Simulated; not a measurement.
# N2CrLi, revPBE: a self-consistent calculation at fixed positions

Program: an electronic-structure code (development build), plane waves with its own PAW datasets. The cell is a known structure type with other elements put in, at an estimated volume. It was generated, and needn't be a real material.

## Input

Lengths are in Å, energies in eV and positions fractional. Keys for the starting density, mixing and convergence are left out.

```yaml
crystal:
  lattice:
    - [2.83058589, 0.0, 0.0]
    - [-1.41529345, 2.45135946, 0.0]
    - [-1.41529345, 0.81711949, 4.68831301]
  atoms:
    - { symbol: "N", position: [0.2417, 0.7583, 0.7251] }
    - { symbol: "N", position: [0.7583, 0.2417, 0.2749] }
    - { symbol: Cr, position: [0.5, 0.5, 0.5] }
    - { symbol: Li, position: [0.0, 0.0, 0.0] }
kpoints:
  mp_grid: { grid: [7, 7, 4], shift: [0.5, 0.5, 0.0] }
magnetization:
  spin_polarized: false
scf:
  occupations: { method: fermi_dirac }
  lower_state_search: "off"
hamiltonian:
  pseudopotentials: { kind: paw }
  xc: revpbe
basis:
  ecutwfc: 420
```

## Result

- Free energy: -4357.6247 eV per cell, -1089.4062 eV per atom (its zero depends on the PAW datasets)
- Energy extrapolated to zero smearing: -4357.5651 eV per cell
- Valence electrons: 27
- k-points at the start of the run: 60
- Spin: not polarised

Electrons near each atom are the smooth valence density's integral over a sphere (radii in Å: N 1.02, Cr 1.40, Li 1.40). The spheres may overlap, only waves up to 11 Å⁻¹ are summed, and the values aren't ionic charges.

| Atom | Electrons |
|---|---|
| N 1 | 4.95 |
| N 2 | 4.95 |
| Cr 3 | 14.82 |
| Li 4 | 3.76 |

Long-wave Fourier components of the smooth valence density, as its integral over the cell times exp(-iG·r), in electrons:

| h k l | d, Å | Re | Im |
|---|---|---|---|
| 0 0 1 | 4.688 | -10.5 | 0.00 |
| 0 1 0 | 2.415 | -5.93 | 0.00 |
| 1 0 0 | 2.415 | -5.93 | 0.00 |
| 1 -1 -1 | 2.415 | -5.93 | 0.00 |
| 0 0 2 | 2.344 | 4.26 | 0.00 |
| 0 1 1 | 2.315 | 4.04 | 0.00 |
| 1 -1 0 | 2.315 | 4.04 | 0.00 |
| 1 0 -1 | 2.315 | 4.04 | 0.00 |
| 1 -1 -2 | 2.011 | 12.1 | 0.00 |
| 0 1 -1 | 2.011 | 12.2 | 0.00 |
| 1 0 1 | 2.011 | 12.2 | 0.00 |
| 1 -1 1 | 1.848 | -3.62 | 0.00 |
| 0 1 2 | 1.848 | -3.62 | 0.00 |
| 1 0 -2 | 1.848 | -3.62 | 0.00 |

This state isn't known to be the ground state.
